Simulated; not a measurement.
# Yb4Cd4Pt4, r2SCAN: a self-consistent calculation at fixed positions

Program: an electronic-structure code (development build), plane waves with its own PAW datasets. The cell is a known structure type with other elements put in, then strained and with its atoms displaced. It was generated, and needn't be a real material.

## Input

Lengths are in Å, energies in eV and positions fractional. Keys for the starting density, mixing and convergence are left out.

```yaml
crystal:
  lattice:
    - [7.034721, 0.015726, -0.041557]
    - [0.009306, 4.188311, -0.025566]
    - [-0.049745, -0.051718, 8.420237]
  atoms:
    - { symbol: Yb, position: [0.044454, 0.246511, 0.682941] }
    - { symbol: Yb, position: [0.457549, 0.744874, 0.183321] }
    - { symbol: Yb, position: [0.540596, 0.248678, 0.814928] }
    - { symbol: Yb, position: [0.947792, 0.75643, 0.316523] }
    - { symbol: Cd, position: [0.135068, 0.253132, 0.059221] }
    - { symbol: Cd, position: [0.361488, 0.740136, 0.558869] }
    - { symbol: Cd, position: [0.641796, 0.242925, 0.440078] }
    - { symbol: Cd, position: [0.862628, 0.758142, 0.937421] }
    - { symbol: Pt, position: [0.248572, 0.254299, 0.35818] }
    - { symbol: Pt, position: [0.252466, 0.745054, 0.871684] }
    - { symbol: Pt, position: [0.75416, 0.250162, 0.128519] }
    - { symbol: Pt, position: [0.748598, 0.745346, 0.635862] }
kpoints:
  mp_grid: { grid: [3, 4, 2], shift: [0.5, 0.0, 0.0] }
magnetization:
  spin_polarized: false
scf:
  occupations: { method: fermi_dirac }
  lower_state_search: standard
hamiltonian:
  pseudopotentials: { kind: paw }
  xc: r2scan
basis:
  ecutwfc: 500
```

## Result

- Free energy: -138453.9310 eV per cell, -11537.8276 eV per atom (its zero depends on the PAW datasets)
- Energy extrapolated to zero smearing: -138453.6814 eV per cell
- Valence electrons: 248
- k-points at the start of the run: 14
- Spin: not polarised

Electrons near each atom are the smooth valence density's integral over a sphere (radii in Å: Yb 1.40, Cd 1.40, Pt 1.40). The spheres may overlap, only waves up to 11 Å⁻¹ are summed, and the values aren't ionic charges.

| Atom | Electrons |
|---|---|
| Yb 1 | 22.06 |
| Yb 2 | 22.07 |
| Yb 3 | 22.07 |
| Yb 4 | 22.07 |
| Cd 5 | 19.00 |
| Cd 6 | 18.94 |
| Cd 7 | 18.95 |
| Cd 8 | 18.98 |
| Pt 9 | 17.12 |
| Pt 10 | 17.13 |
| Pt 11 | 17.14 |
| Pt 12 | 17.14 |

Long-wave Fourier components of the smooth valence density, as its integral over the cell times exp(-iG·r), in electrons:

| h k l | d, Å | Re | Im |
|---|---|---|---|
| 0 0 1 | 8.419 | 1.26 | -0.10 |
| 1 0 0 | 7.034 | 0.33 | 1.19 |
| 1 0 -1 | 5.430 | 9.43 | -0.67 |
| 1 0 1 | 5.367 | 9.72 | -1.56 |
| 0 0 2 | 4.210 | -11.2 | 0.10 |
| 0 1 0 | 4.188 | -0.27 | -0.06 |
| 0 1 -1 | 3.768 | -5.78 | -0.17 |
| 0 1 1 | 3.732 | 6.28 | -0.39 |
| 1 0 -2 | 3.631 | -3.24 | 0.29 |
| 1 1 0 | 3.605 | 0.96 | 1.35 |
| 1 0 2 | 3.594 | 4.63 | 0.08 |
| 1 -1 0 | 3.592 | 2.98 | 4.07 |
| 2 0 0 | 3.517 | 0.60 | 2.46 |
| 1 1 -1 | 3.334 | -0.69 | -0.47 |

This state isn't known to be the ground state.
